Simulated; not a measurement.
# CdCrF6, r2SCAN: a self-consistent calculation at fixed positions

Program: an electronic-structure code (development build), plane waves with its own PAW datasets. The cell matches entry 1525283 of the Crystallography Open Database, at 1.006 times its volume per atom.

## Input

Lengths are in Å, energies in eV and positions fractional. Keys for the starting density, mixing and convergence are left out.

```yaml
crystal:
  lattice:
    - [2.574716, 4.459538, 0.0]
    - [-2.574716, 4.459538, 0.0]
    - [0.0, -2.973026, 4.700279]
  atoms:
    - { symbol: Cd, position: [0.5, 0.5, 0.5] }
    - { symbol: Cr, position: [0.0, 0.0, 0.0] }
    - { symbol: F, position: [0.22, 0.63, 0.775] }
    - { symbol: F, position: [0.925, 0.22, 0.775] }
    - { symbol: F, position: [0.63, 0.925, 0.775] }
    - { symbol: F, position: [0.78, 0.37, 0.225] }
    - { symbol: F, position: [0.075, 0.78, 0.225] }
    - { symbol: F, position: [0.37, 0.075, 0.225] }
kpoints:
  mp_grid: { grid: [4, 4, 4], shift: [0.0, 0.0, 0.0] }
magnetization:
  spin_polarized: false
scf:
  occupations: { method: fermi_dirac }
  lower_state_search: "off"
hamiltonian:
  pseudopotentials: { kind: paw }
  xc: r2scan
basis:
  ecutwfc: 500
```

## Result

- Free energy: -16511.7790 eV per cell, -2063.9724 eV per atom (its zero depends on the PAW datasets)
- Energy extrapolated to zero smearing: -16511.5971 eV per cell
- Valence electrons: 76
- k-points at the start of the run: 14
- Spin: not polarised

Electrons near each atom are the smooth valence density's integral over a sphere (radii in Å: Cd 1.40, Cr 1.40, F 0.96). The spheres may overlap, only waves up to 11 Å⁻¹ are summed, and the values aren't ionic charges.

| Atom | Electrons |
|---|---|
| Cd 1 | 18.53 |
| Cr 2 | 14.84 |
| F 3 | 6.73 |
| F 4 | 6.73 |
| F 5 | 6.73 |
| F 6 | 6.73 |
| F 7 | 6.73 |
| F 8 | 6.73 |

Long-wave Fourier components of the smooth valence density, as its integral over the cell times exp(-iG·r), in electrons:

| h k l | d, Å | Re | Im |
|---|---|---|---|
| 0 0 1 | 4.700 | 0.78 | 0.00 |
| 0 1 0 | 4.252 | -0.17 | 0.00 |
| 1 0 0 | 4.252 | -0.17 | 0.00 |
| 1 1 -1 | 4.252 | -0.17 | 0.00 |
| 0 1 -1 | 3.769 | 28.5 | 0.00 |
| 1 0 -1 | 3.769 | 28.5 | 0.00 |
| 1 1 0 | 3.769 | 28.5 | 0.00 |
| 0 1 1 | 2.765 | 19.9 | 0.00 |
| 1 0 1 | 2.765 | 19.9 | 0.00 |
| 1 1 -2 | 2.765 | 19.9 | 0.00 |
| 1 2 -1 | 2.575 | 6.30 | 0.00 |
| 1 -1 0 | 2.575 | 6.30 | 0.00 |
| 2 1 -1 | 2.575 | 6.30 | 0.00 |
| 1 1 1 | 2.384 | -6.57 | 0.00 |

This state isn't known to be the ground state.
